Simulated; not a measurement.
# CrS2Li, PBE: a self-consistent calculation at fixed positions

Program: an electronic-structure code (development build), plane waves with its own PAW datasets. The cell is strained, with displaced atoms. It was generated, and needn't be a real material.

## Input

Lengths are in Å, energies in eV and positions fractional. Keys for the starting density, mixing and convergence are left out.

```yaml
crystal:
  lattice:
    - [1.72013, 3.079068, 0.051552]
    - [-1.826109, 3.140255, 0.04589]
    - [0.009863, 0.097997, 6.133881]
  atoms:
    - { symbol: Cr, position: [0.989246, 0.010473, 0.002287] }
    - { symbol: S, position: [0.328304, 0.339499, 0.226923] }
    - { symbol: S, position: [0.659367, 0.66845, 0.777389] }
    - { symbol: Li, position: [0.994894, 0.998722, 0.492416] }
kpoints:
  mp_grid: { grid: [6, 6, 3], shift: [0.5, 0.0, 0.0] }
magnetization:
  spin_polarized: false
scf:
  occupations: { method: fermi_dirac }
  lower_state_search: "off"
hamiltonian:
  pseudopotentials: { kind: paw }
  xc: pbe
basis:
  ecutwfc: 420
```

## Result

- Free energy: -5389.2945 eV per cell, -1347.3236 eV per atom (its zero depends on the PAW datasets)
- Energy extrapolated to zero smearing: -5389.1935 eV per cell
- Valence electrons: 29
- k-points at the start of the run: 54
- Spin: not polarised

Electrons near each atom are the smooth valence density's integral over a sphere (radii in Å: Cr 1.40, S 1.32, Li 1.40). The spheres may overlap, only waves up to 11 Å⁻¹ are summed, and the values aren't ionic charges.

| Atom | Electrons |
|---|---|
| Cr 1 | 13.24 |
| S 2 | 5.35 |
| S 3 | 5.33 |
| Li 4 | 2.65 |

Long-wave Fourier components of the smooth valence density, as the integral over the cell of the density times exp(-iG·r), in electrons:

| h k l | d, Å | Re | Im |
|---|---|---|---|
| 0 0 1 | 6.132 | 11.5 | -0.32 |
| 0 1 0 | 3.126 | 8.56 | -0.55 |
| 1 1 0 | 3.107 | 8.73 | 0.06 |
| 0 0 2 | 3.066 | 6.04 | 0.05 |
| 1 0 0 | 3.034 | 8.51 | 0.59 |
| 1 1 1 | 2.808 | 10.8 | -0.28 |
| 0 1 1 | 2.799 | 2.81 | -0.65 |
| 0 1 -1 | 2.771 | 10.5 | -0.42 |
| 1 0 1 | 2.740 | 2.90 | 0.23 |
| 1 1 -1 | 2.737 | 2.87 | 0.04 |
| 1 0 -1 | 2.699 | 10.2 | 0.91 |
| 1 1 2 | 2.218 | 10.6 | -0.01 |
| 0 1 2 | 2.202 | 9.28 | -0.55 |
| 1 0 2 | 2.177 | 9.20 | 0.49 |

This state isn't known to be the ground state. Spin polarisation was switched off, and a magnetic state may lie much lower.
